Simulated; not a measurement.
# K4Os2Cl12, r2SCAN: a self-consistent calculation at fixed positions

Program: an electronic-structure code (development build), plane waves with its own PAW datasets. The cell is strained, with displaced atoms. It was generated, and needn't be a real material.

## Input

Lengths are in Å, energies in eV and positions fractional. Keys for the starting density, mixing and convergence are left out.

```yaml
crystal:
  lattice:
    - [-5.046518, 0.024854, 4.852272]
    - [5.058106, -0.126774, 4.863859]
    - [-0.151629, 9.656148, -0.10192]
  atoms:
    - { symbol: K, position: [0.995503, 0.499735, 0.265349] }
    - { symbol: K, position: [0.490486, 0.996236, 0.743438] }
    - { symbol: K, position: [0.008985, 0.496313, 0.738001] }
    - { symbol: K, position: [0.498489, 0.997446, 0.243183] }
    - { symbol: Os, position: [0.012115, 0.994559, 0.001718] }
    - { symbol: Os, position: [0.501837, 0.512694, 0.489541] }
    - { symbol: Cl, position: [0.262229, 0.750152, 0.488104] }
    - { symbol: Cl, position: [0.757875, 0.245381, 0.986558] }
    - { symbol: Cl, position: [0.006119, 0.012719, 0.239898] }
    - { symbol: Cl, position: [0.493794, 0.500193, 0.739077] }
    - { symbol: Cl, position: [0.23292, 0.761427, 0.002521] }
    - { symbol: Cl, position: [0.746511, 0.271982, 0.501366] }
    - { symbol: Cl, position: [0.0008, 0.004498, 0.757615] }
    - { symbol: Cl, position: [0.499094, 0.463254, 0.257585] }
    - { symbol: Cl, position: [0.257122, 0.248154, 0.98338] }
    - { symbol: Cl, position: [0.729248, 0.744741, 0.502239] }
    - { symbol: Cl, position: [0.247669, 0.269824, 0.500557] }
    - { symbol: Cl, position: [0.763029, 0.754645, 0.00326] }
kpoints:
  mp_grid: { grid: [3, 3, 2], shift: [0.0, 0.0, 0.5] }
magnetization:
  spin_polarized: false
scf:
  occupations: { method: fermi_dirac }
  lower_state_search: "off"
hamiltonian:
  pseudopotentials: { kind: paw }
  xc: r2scan
basis:
  ecutwfc: 500
```

## Result

- Free energy: -41991.4738 eV per cell, -2332.8597 eV per atom (its zero depends on the PAW datasets)
- Energy extrapolated to zero smearing: -41991.1910 eV per cell
- Valence electrons: 152
- k-points at the start of the run: 9
- Spin: not polarised

Electrons near each atom are the smooth valence density's integral over a sphere (radii in Å: K 1.40, Os 1.40, Cl 1.28). The spheres may overlap, only waves up to 11 Å⁻¹ are summed, and the values aren't ionic charges.

| Atom | Electrons |
|---|---|
| K 1 | 7.79 |
| K 2 | 7.79 |
| K 3 | 7.79 |
| K 4 | 7.79 |
| Os 5 | 14.73 |
| Os 6 | 14.83 |
| Cl 7 | 6.23 |
| Cl 8 | 6.18 |
| Cl 9 | 6.26 |
| Cl 10 | 6.22 |
| Cl 11 | 6.27 |
| Cl 12 | 6.22 |
| Cl 13 | 6.24 |
| Cl 14 | 6.29 |
| Cl 15 | 6.21 |
| Cl 16 | 6.31 |
| Cl 17 | 6.24 |
| Cl 18 | 6.22 |

Long-wave Fourier components of the smooth valence density, as the integral over the cell of the density times exp(-iG·r), in electrons:

| h k l | d, Å | Re | Im |
|---|---|---|---|
| 0 0 1 | 9.651 | -1.43 | -0.38 |
| 0 1 0 | 7.008 | -0.78 | -0.42 |
| 1 0 0 | 6.995 | -0.16 | -2.22 |
| 0 1 -1 | 5.772 | 31.5 | -1.18 |
| 1 0 1 | 5.681 | 29.5 | -0.25 |
| 1 0 -1 | 5.648 | 28.3 | -1.73 |
| 0 1 1 | 5.575 | 31.7 | -0.05 |
| 1 -1 0 | 5.051 | 19.4 | -1.34 |
| 1 1 0 | 4.857 | 19.0 | -2.23 |
| 0 0 2 | 4.826 | 19.2 | 2.28 |
| 1 -1 1 | 4.532 | -0.48 | -4.21 |
| 1 -1 -1 | 4.420 | 2.78 | -3.70 |
| 1 1 -1 | 4.376 | 0.66 | 3.75 |
| 1 1 1 | 4.303 | 1.53 | 1.33 |

This state isn't known to be the ground state.
